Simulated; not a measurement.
# S6Ba2Ag2Ti2, a composed functional: a self-consistent calculation at fixed positions

Program: an electronic-structure code (development build), plane waves with its own PAW datasets. The cell is a known structure type with other elements put in, at an estimated volume. It was generated, and needn't be a real material.

## Input

Lengths are in Å, energies in eV and positions fractional. Keys for the starting density, mixing and convergence are left out.

```yaml
crystal:
  lattice:
    - [0.0, 3.879784, 0.0]
    - [8.380101, -1.939892, 0.0]
    - [1.882256, 0.0, -8.006195]
  atoms:
    - { symbol: S, position: [0.5, 0.0, 0.5] }
    - { symbol: S, position: [0.6764, 0.3528, 0.6986] }
    - { symbol: S, position: [0.3236, 0.6472, 0.3014] }
    - { symbol: S, position: [0.0, 0.0, 0.0] }
    - { symbol: S, position: [0.3263, 0.6526, 0.8683] }
    - { symbol: S, position: [0.6737, 0.3474, 0.1317] }
    - { symbol: Ba, position: [0.136, 0.272, 0.4315] }
    - { symbol: Ba, position: [0.864, 0.728, 0.5685] }
    - { symbol: Ag, position: [0.5138, 0.0276, 0.7911] }
    - { symbol: Ag, position: [0.4862, 0.9724, 0.2089] }
    - { symbol: Ti, position: [0.1638, 0.3276, 0.9195] }
    - { symbol: Ti, position: [0.8362, 0.6724, 0.0805] }
kpoints:
  mp_grid: { grid: [5, 3, 3], shift: [0.0, 0.5, 0.5] }
magnetization:
  spin_polarized: false
scf:
  occupations: { method: fermi_dirac, width: 0.01 }
  lower_state_search: "off"
hamiltonian:
  pseudopotentials: { kind: paw }
  xc: { exchange: r2scan, correlation: pbesol }
basis:
  ecutwfc: 500
```

## Result

- Free energy: -37658.4669 eV per cell, -3138.2056 eV per atom (its zero depends on the PAW datasets)
- Energy extrapolated to zero smearing: -37658.4648 eV per cell
- Valence electrons: 118
- k-points at the start of the run: 23
- Spin: not polarised

Electrons near each atom are the smooth valence density's integral over a sphere (radii in Å: S 1.32, Ba 1.40, Ag 1.40, Ti 1.40). The spheres may overlap, only waves up to 11 Å⁻¹ are summed, and the values aren't ionic charges.

| Atom | Electrons |
|---|---|
| S 1 | 5.59 |
| S 2 | 5.43 |
| S 3 | 5.43 |
| S 4 | 5.46 |
| S 5 | 5.40 |
| S 6 | 5.40 |
| Ba 7 | 7.44 |
| Ba 8 | 7.44 |
| Ag 9 | 18.10 |
| Ag 10 | 18.10 |
| Ti 11 | 10.49 |
| Ti 12 | 10.49 |

Long-wave Fourier components of the smooth valence density, as its integral over the cell times exp(-iG·r), in electrons:

| h k l | d, Å | Re | Im |
|---|---|---|---|
| 0 1 0 | 8.158 | 20.7 | 0.00 |
| 0 0 1 | 8.006 | 16.8 | 0.00 |
| 0 1 1 | 6.507 | 9.84 | 0.00 |
| 0 1 -1 | 5.155 | -9.79 | 0.00 |
| 0 2 0 | 4.079 | 11.4 | 0.00 |
| 0 2 1 | 4.026 | 8.97 | 0.00 |
| 0 0 2 | 4.003 | -9.07 | 0.00 |
| 0 1 2 | 3.971 | -5.63 | 0.00 |
| 1 0 0 | 3.775 | -20.7 | 0.00 |
| 1 -1 0 | 3.775 | -20.7 | 0.00 |
| 1 0 1 | 3.486 | 0.63 | 0.00 |
| 1 -1 -1 | 3.486 | 0.64 | 0.00 |
| 1 0 -1 | 3.346 | 0.15 | 0.00 |
| 1 -1 1 | 3.346 | 0.15 | 0.00 |

This state isn't known to be the ground state.
